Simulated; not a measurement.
# Cr4Si2O8, PBE +U: a self-consistent calculation at fixed positions

Program: an electronic-structure code (development build), plane waves with its own PAW datasets. The cell matches entry 9006641 of the Crystallography Open Database, at 0.968 times its volume per atom.

## Input

Lengths are in Å, energies in eV and positions fractional. Keys for the starting density, mixing and convergence are left out.

```yaml
crystal:
  lattice:
    - [0.0, 5.52318824, 4.74145426]
    - [2.81999043, 0.0, 4.74145426]
    - [2.81999043, 5.52318824, 0.0]
  atoms:
    - { symbol: Cr, position: [0.48148, 0.48148, 0.76852], spin: 3.0 }
    - { symbol: Cr, position: [0.76852, 0.76852, 0.48148], spin: 3.0 }
    - { symbol: Cr, position: [0.51852, 0.51852, 0.23148], spin: -3.0 }
    - { symbol: Cr, position: [0.23148, 0.23148, 0.51852], spin: -3.0 }
    - { symbol: Si, position: [0.125, 0.125, 0.125] }
    - { symbol: Si, position: [0.875, 0.875, 0.875] }
    - { symbol: O, position: [0.3222, 0.1386, 0.7746] }
    - { symbol: O, position: [0.1386, 0.3222, 0.2646] }
    - { symbol: O, position: [0.2646, 0.7746, 0.1386] }
    - { symbol: O, position: [0.7746, 0.2646, 0.3222] }
    - { symbol: O, position: [0.6778, 0.8614, 0.2254] }
    - { symbol: O, position: [0.8614, 0.6778, 0.7354] }
    - { symbol: O, position: [0.7354, 0.2254, 0.8614] }
    - { symbol: O, position: [0.2254, 0.7354, 0.6778] }
kpoints:
  mp_grid: { grid: [4, 4, 4], shift: [0.5, 0.0, 0.5] }
magnetization:
  spin_polarized: true
scf:
  occupations: { method: fermi_dirac }
hamiltonian:
  pseudopotentials: { kind: paw }
  xc: pbe
  hubbard:
    projectors: all-electron-ortho-atomic
    sites: [{ species: Cr, l: d, u_eff: 6.2 }]
basis:
  ecutwfc: 420
```

## Result

- Free energy: -19320.8514 eV per cell, -1380.0608 eV per atom (its zero depends on the PAW datasets)
- Energy extrapolated to zero smearing: -19320.8514 eV per cell
- Valence electrons: 112
- k-points at the start of the run: 32 (the crystal's symmetry wasn't imposed)
- Spin: collinear
- Total spin moment of the cell: about 0.0 μB

Electrons near each atom are the smooth valence density's integral over a sphere (radii in Å: Cr 1.40, Si 1.40, O 0.95). The spheres may overlap, only waves up to 11 Å⁻¹ are summed, and the values aren't ionic charges. The spin moments are the program's own, from other spheres that don't overlap.

| Atom | Electrons | Spin moment, μB |
|---|---|---|
| Cr 1 | 13.48 | -3.02 |
| Cr 2 | 13.48 | 3.02 |
| Cr 3 | 13.48 | -3.02 |
| Cr 4 | 13.48 | 3.02 |
| Si 5 | 7.53 | 0.00 |
| Si 6 | 7.53 | 0.00 |
| O 7 | 5.91 | -0.03 |
| O 8 | 5.91 | -0.03 |
| O 9 | 5.91 | 0.03 |
| O 10 | 5.91 | 0.03 |
| O 11 | 5.91 | -0.03 |
| O 12 | 5.91 | -0.03 |
| O 13 | 5.91 | 0.03 |
| O 14 | 5.91 | 0.03 |

Long-wave Fourier components of the smooth valence density, as its integral over the cell times exp(-iG·r), in electrons:

| h k l | d, Å | Re | Im |
|---|---|---|---|
| 0 0 1 | 4.439 | -14.1 | 0.00 |
| 0 1 0 | 4.439 | -14.1 | 0.00 |
| 1 0 0 | 4.439 | -14.1 | 0.00 |
| 1 1 1 | 4.439 | 14.1 | 0.00 |
| 0 1 -1 | 3.598 | -0.96 | 0.00 |
| 2 1 1 | 3.598 | 0.96 | 0.00 |
| 1 0 2 | 2.932 | 0.20 | 0.00 |
| 1 -1 1 | 2.932 | -0.20 | 0.00 |
| 2 0 1 | 2.932 | 0.20 | 0.00 |
| 2 1 2 | 2.932 | 0.20 | 0.00 |
| 2 0 2 | 2.762 | -25.2 | 0.00 |
| 1 1 -1 | 2.675 | 27.6 | 0.00 |
| 1 2 0 | 2.675 | -27.6 | 0.00 |
| 2 1 0 | 2.675 | -27.6 | 0.00 |

This state isn't known to be the ground state.
